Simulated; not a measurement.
# Zr4Ga5, revPBE: a self-consistent calculation at fixed positions

Program: an electronic-structure code (development build), plane waves with its own PAW datasets. The cell is a crystal's, with a point defect. It was generated, and needn't be a real material.

## Input

Lengths are in Å, energies in eV and positions fractional. Keys for the starting density, mixing and convergence are left out.

```yaml
crystal:
  lattice:
    - [-4.780344, 0.078954, 2.752366]
    - [4.821576, -0.027097, 2.823204]
    - [-0.056614, 7.145934, 2.852666]
  atoms:
    - { symbol: Zr, position: [0.781449, 0.145722, 0.144072] }
    - { symbol: Zr, position: [0.27, 0.887629, 0.891871] }
    - { symbol: Zr, position: [0.817915, 0.994516, 0.600739] }
    - { symbol: Zr, position: [0.674477, 0.517736, 0.355748] }
    - { symbol: Ga, position: [0.557505, 0.530305, 0.012735] }
    - { symbol: Ga, position: [0.205097, 0.579769, 0.246832] }
    - { symbol: Ga, position: [0.806751, 0.426714, 0.77848] }
    - { symbol: Ga, position: [0.33816, 0.444542, 0.746039] }
    - { symbol: Ga, position: [0.214672, 0.068444, 0.265539] }
kpoints:
  mp_grid: { grid: [4, 4, 3], shift: [0.5, 0.0, 0.5] }
magnetization:
  spin_polarized: false
scf:
  occupations: { method: gaussian, width: 0.152 }
  lower_state_search: "off"
hamiltonian:
  pseudopotentials: { kind: paw }
  xc: revpbe
basis:
  ecutwfc: 420
```

## Result

- Free energy: -35691.4374 eV per cell, -3965.7153 eV per atom (its zero depends on the PAW datasets)
- Energy extrapolated to zero smearing: -35691.3862 eV per cell
- Valence electrons: 113
- k-points at the start of the run: 24
- Spin: not polarised

Electrons near each atom are the smooth valence density's integral over a sphere (radii in Å: Zr 1.40, Ga 1.40). The spheres may overlap, only waves up to 11 Å⁻¹ are summed, and the values aren't ionic charges.

| Atom | Electrons |
|---|---|
| Zr 1 | 9.93 |
| Zr 2 | 9.93 |
| Zr 3 | 9.89 |
| Zr 4 | 9.96 |
| Ga 5 | 12.31 |
| Ga 6 | 12.27 |
| Ga 7 | 12.18 |
| Ga 8 | 12.14 |
| Ga 9 | 12.26 |

Long-wave Fourier components of the smooth valence density, as its integral over the cell times exp(-iG·r), in electrons:

| h k l | d, Å | Re | Im |
|---|---|---|---|
| 0 0 1 | 7.118 | 12.6 | -4.80 |
| 1 -1 0 | 4.800 | 6.83 | -2.31 |
| 0 1 1 | 4.600 | -5.59 | -6.44 |
| 0 1 0 | 4.586 | -18.6 | -5.72 |
| 1 0 1 | 4.577 | -17.9 | -9.07 |
| 1 0 0 | 4.503 | -6.45 | -1.09 |
| 1 -1 1 | 4.021 | -7.04 | -4.35 |
| 1 -1 -1 | 3.939 | -3.29 | -4.33 |
| 0 0 2 | 3.559 | -28.9 | 3.13 |
| 1 0 2 | 3.417 | 0.69 | 14.5 |
| 0 1 2 | 3.401 | 4.15 | -0.17 |
| 0 1 -1 | 3.384 | -8.47 | 8.91 |
| 1 0 -1 | 3.326 | 0.13 | -0.04 |
| 1 -1 2 | 2.889 | 29.5 | -2.38 |

This state isn't known to be the ground state.
